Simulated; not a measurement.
# CsAgF3, a composed functional: a self-consistent calculation at fixed positions

Program: an electronic-structure code (development build), plane waves with its own PAW datasets. The cell is a known structure type with other elements put in, at an estimated volume, with no exact symmetry. It was generated, and needn't be a real material.

## Input

Lengths are in Å, energies in eV and positions fractional. Keys for the starting density, mixing and convergence are left out.

```yaml
crystal:
  lattice:
    - [4.35954228, -0.07112469, 0.01488401]
    - [-0.07112469, 4.28041004, -0.09832178]
    - [0.01488401, -0.09832178, 4.34186353]
  atoms:
    - { symbol: Cs, position: [0.961857, 0.967126, 0.984881] }
    - { symbol: Ag, position: [0.536235, 0.46729, 0.475541] }
    - { symbol: F, position: [0.002963, 0.490921, 0.502968] }
    - { symbol: F, position: [0.521782, 0.98047, 0.483762] }
    - { symbol: F, position: [0.476441, 0.494985, 0.977735] }
kpoints:
  mp_grid: { grid: [4, 4, 4], shift: [0.0, 0.0, 0.0] }
magnetization:
  spin_polarized: false
scf:
  occupations: { method: gaussian, width: 0.1544 }
  lower_state_search: "off"
hamiltonian:
  pseudopotentials: { kind: paw }
  xc: { exchange: { slater: 0.78, pbe: 0.22 }, correlation: pbesol }
basis:
  ecutwfc: 420
```

## Result

- Free energy: -15331.8145 eV per cell, -3066.3629 eV per atom (its zero depends on the PAW datasets)
- Energy extrapolated to zero smearing: -15331.8070 eV per cell
- Valence electrons: 49
- k-points at the start of the run: 36
- Spin: not polarised

Electrons near each atom are the smooth valence density's integral over a sphere (radii in Å: Cs 1.40, Ag 1.40, F 0.96). The spheres may overlap, only waves up to 11 Å⁻¹ are summed, and the values aren't ionic charges.

| Atom | Electrons |
|---|---|
| Cs 1 | 6.69 |
| Ag 2 | 18.08 |
| F 3 | 6.64 |
| F 4 | 6.64 |
| F 5 | 6.63 |

Long-wave Fourier components of the smooth valence density, as its integral over the cell times exp(-iG·r), in electrons:

| h k l | d, Å | Re | Im |
|---|---|---|---|
| 1 0 0 | 4.358 | -16.0 | 4.47 |
| 0 0 1 | 4.338 | -16.2 | -1.49 |
| 0 1 0 | 4.275 | -16.1 | -1.84 |
| 0 1 -1 | 3.117 | 10.5 | 1.93 |
| 1 -1 0 | 3.103 | 9.41 | -2.78 |
| 1 0 1 | 3.083 | 10.4 | -1.47 |
| 1 0 -1 | 3.066 | 9.16 | -5.63 |
| 1 1 0 | 3.003 | 9.67 | 1.85 |
| 0 1 1 | 2.978 | 9.22 | 3.31 |
| 1 -1 1 | 2.569 | 5.95 | 3.33 |
| 1 1 -1 | 2.502 | 5.59 | 2.44 |
| 1 -1 -1 | 2.481 | 7.00 | 3.74 |
| 1 1 1 | 2.438 | 4.99 | 1.48 |
| 2 0 0 | 2.179 | 21.9 | -3.73 |

This state isn't known to be the ground state.
